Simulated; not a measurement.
# Fe2F12Rb4Na2, PBE: a self-consistent calculation at fixed positions

Program: an electronic-structure code (development build), plane waves with its own PAW datasets. The cell is strained, with displaced atoms. It was generated, and needn't be a real material.

## Input

Lengths are in Å, energies in eV and positions fractional. Keys for the starting density, mixing and convergence are left out.

```yaml
crystal:
  lattice:
    - [-4.215824, 0.015684, 4.164008]
    - [4.371059, 0.005979, 4.319243]
    - [-0.009705, 8.637316, 0.021662]
  atoms:
    - { symbol: Fe, position: [0.013954, 0.008039, 0.001065], spin: 4.0 }
    - { symbol: Fe, position: [0.530312, 0.50972, 0.504543], spin: -4.0 }
    - { symbol: F, position: [0.24062, 0.720312, 0.465879] }
    - { symbol: F, position: [0.73103, 0.225131, 0.002372] }
    - { symbol: F, position: [0.031447, 0.984685, 0.202082] }
    - { symbol: F, position: [0.473861, 0.499252, 0.768319] }
    - { symbol: F, position: [0.291977, 0.786267, 0.010141] }
    - { symbol: F, position: [0.715733, 0.216241, 0.506931] }
    - { symbol: F, position: [0.979652, 0.014505, 0.755881] }
    - { symbol: F, position: [0.525447, 0.487139, 0.276364] }
    - { symbol: F, position: [0.256863, 0.228543, 0.005074] }
    - { symbol: F, position: [0.734788, 0.728506, 0.518597] }
    - { symbol: F, position: [0.243634, 0.223589, 0.491341] }
    - { symbol: F, position: [0.79942, 0.749878, 0.978841] }
    - { symbol: Rb, position: [0.022989, 0.511083, 0.241015] }
    - { symbol: Rb, position: [0.510599, 0.038412, 0.725112] }
    - { symbol: Rb, position: [0.978844, 0.540703, 0.740522] }
    - { symbol: Rb, position: [0.505974, 0.021448, 0.249967] }
    - { symbol: Na, position: [0.068186, 0.979638, 0.514273] }
    - { symbol: Na, position: [0.540573, 0.511848, 0.993358] }
kpoints:
  mp_grid: { grid: [3, 3, 2], shift: [0.0, 0.5, 0.5] }
magnetization:
  spin_polarized: true
scf:
  occupations: { method: fermi_dirac }
hamiltonian:
  pseudopotentials: { kind: paw }
  xc: pbe
basis:
  ecutwfc: 420
```

## Result

- Free energy: -34718.9791 eV per cell, -1735.9490 eV per atom (its zero depends on the PAW datasets)
- Energy extrapolated to zero smearing: -34718.9534 eV per cell
- Valence electrons: 170
- k-points at the start of the run: 9
- Spin: collinear
- Total spin moment of the cell: about 0.0 μB

Electrons near each atom are the smooth valence density's integral over a sphere (radii in Å: Fe 1.40, F 0.96, Rb 1.40, Na 1.40). The spheres may overlap, only waves up to 11 Å⁻¹ are summed, and the values aren't ionic charges. The spin moments are the program's own, from other spheres that don't overlap.

| Atom | Electrons | Spin moment, μB |
|---|---|---|
| Fe 1 | 15.78 | 3.62 |
| Fe 2 | 15.36 | -3.66 |
| F 3 | 6.70 | -0.09 |
| F 4 | 6.68 | 0.10 |
| F 5 | 6.75 | 0.17 |
| F 6 | 6.67 | -0.09 |
| F 7 | 6.67 | 0.11 |
| F 8 | 6.67 | -0.13 |
| F 9 | 6.69 | 0.07 |
| F 10 | 6.68 | -0.15 |
| F 11 | 6.68 | 0.14 |
| F 12 | 6.72 | -0.18 |
| F 13 | 6.71 | -0.05 |
| F 14 | 6.70 | 0.10 |
| Rb 15 | 7.47 | 0.00 |
| Rb 16 | 7.50 | 0.00 |
| Rb 17 | 7.48 | 0.00 |
| Rb 18 | 7.49 | 0.00 |
| Na 19 | 9.10 | 0.00 |
| Na 20 | 8.74 | 0.00 |

Long-wave Fourier components of the smooth valence density, as its integral over the cell times exp(-iG·r), in electrons:

| h k l | d, Å | Re | Im |
|---|---|---|---|
| 0 0 1 | 8.637 | 0.95 | 1.20 |
| 0 1 0 | 6.145 | 3.80 | 0.79 |
| 1 0 0 | 5.925 | -2.69 | -0.16 |
| 0 1 1 | 5.012 | 15.8 | -1.16 |
| 0 1 -1 | 5.002 | 16.2 | -1.47 |
| 1 0 1 | 4.898 | 10.1 | 1.11 |
| 1 0 -1 | 4.874 | 21.9 | 0.20 |
| 0 0 2 | 4.319 | 43.3 | -2.82 |
| 1 -1 0 | 4.291 | 40.5 | -14.6 |
| 1 1 0 | 4.239 | 40.4 | -3.22 |
| 1 -1 1 | 3.847 | 1.29 | 6.36 |
| 1 -1 -1 | 3.839 | 4.80 | -3.15 |
| 1 1 1 | 3.813 | 0.46 | -1.04 |
| 1 1 -1 | 3.798 | 5.02 | 0.43 |

This state isn't known to be the ground state.
